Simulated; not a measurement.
# Tl2Ge2P2Se6, r2SCAN: a self-consistent calculation at fixed positions

Program: an electronic-structure code (development build), plane waves with its own PAW datasets. The cell is a known structure type with other elements put in, then strained and with its atoms displaced. It was generated, and needn't be a real material.

## Input

Lengths are in Å, energies in eV and positions fractional. Keys for the starting density, mixing and convergence are left out.

```yaml
crystal:
  lattice:
    - [5.828493, 3.149658, -0.246676]
    - [6.11541, -3.639629, -0.119414]
    - [-1.531167, -3.189386, -6.751785]
  atoms:
    - { symbol: Tl, position: [0.050897, 0.296118, 0.765719] }
    - { symbol: Tl, position: [0.95074, 0.7166, 0.234814] }
    - { symbol: Ge, position: [0.233995, 0.763149, 0.996223] }
    - { symbol: Ge, position: [0.759801, 0.241107, 0.99665] }
    - { symbol: P, position: [0.376574, 0.02778, 0.348109] }
    - { symbol: P, position: [0.626202, 0.975348, 0.654119] }
    - { symbol: Se, position: [0.422598, 0.23425, 0.18498] }
    - { symbol: Se, position: [0.577472, 0.760094, 0.816687] }
    - { symbol: Se, position: [0.993743, 0.811082, 0.669664] }
    - { symbol: Se, position: [0.521127, 0.683485, 0.328866] }
    - { symbol: Se, position: [0.008113, 0.185566, 0.32684] }
    - { symbol: Se, position: [0.481516, 0.324522, 0.666978] }
kpoints:
  mp_grid: { grid: [4, 3, 3], shift: [0.5, 0.0, 0.5] }
magnetization:
  spin_polarized: false
scf:
  occupations: { method: fermi_dirac }
  lower_state_search: "off"
hamiltonian:
  pseudopotentials: { kind: paw }
  xc: r2scan
basis:
  ecutwfc: 500
```

## Result

- Free energy: -65908.2631 eV per cell, -5492.3553 eV per atom (its zero depends on the PAW datasets)
- Energy extrapolated to zero smearing: -65908.2060 eV per cell
- Valence electrons: 160
- k-points at the start of the run: 18
- Spin: not polarised

Electrons near each atom are the smooth valence density's integral over a sphere (radii in Å: Tl 1.40, Ge 1.40, P 1.39, Se 1.40). The spheres may overlap, only waves up to 11 Å⁻¹ are summed, and the values aren't ionic charges.

| Atom | Electrons |
|---|---|
| Tl 1 | 11.18 |
| Tl 2 | 11.18 |
| Ge 3 | 12.86 |
| Ge 4 | 12.87 |
| P 5 | 5.61 |
| P 6 | 5.48 |
| Se 7 | 15.25 |
| Se 8 | 15.17 |
| Se 9 | 15.38 |
| Se 10 | 15.24 |
| Se 11 | 15.38 |
| Se 12 | 15.23 |

Long-wave Fourier components of the smooth valence density, as its integral over the cell times exp(-iG·r), in electrons:

| h k l | d, Å | Re | Im |
|---|---|---|---|
| 0 0 1 | 6.859 | 6.69 | 0.17 |
| 0 1 0 | 5.851 | 4.82 | 0.58 |
| 1 1 0 | 5.832 | 10.6 | 0.24 |
| 1 0 -1 | 5.373 | 4.83 | -0.02 |
| 0 1 1 | 5.261 | -8.27 | -1.94 |
| 1 0 0 | 5.129 | -7.72 | 0.05 |
| 1 1 -1 | 4.978 | 21.8 | -1.27 |
| 1 1 1 | 4.050 | 0.19 | 0.28 |
| 0 1 -1 | 3.929 | 7.02 | 1.71 |
| 1 0 -2 | 3.682 | 7.05 | 0.10 |
| 1 2 0 | 3.553 | 5.02 | 0.43 |
| 1 0 1 | 3.452 | -9.43 | 0.16 |
| 0 0 2 | 3.430 | -37.5 | 0.55 |
| 0 1 2 | 3.419 | -10.8 | 0.05 |

This state isn't known to be the ground state.
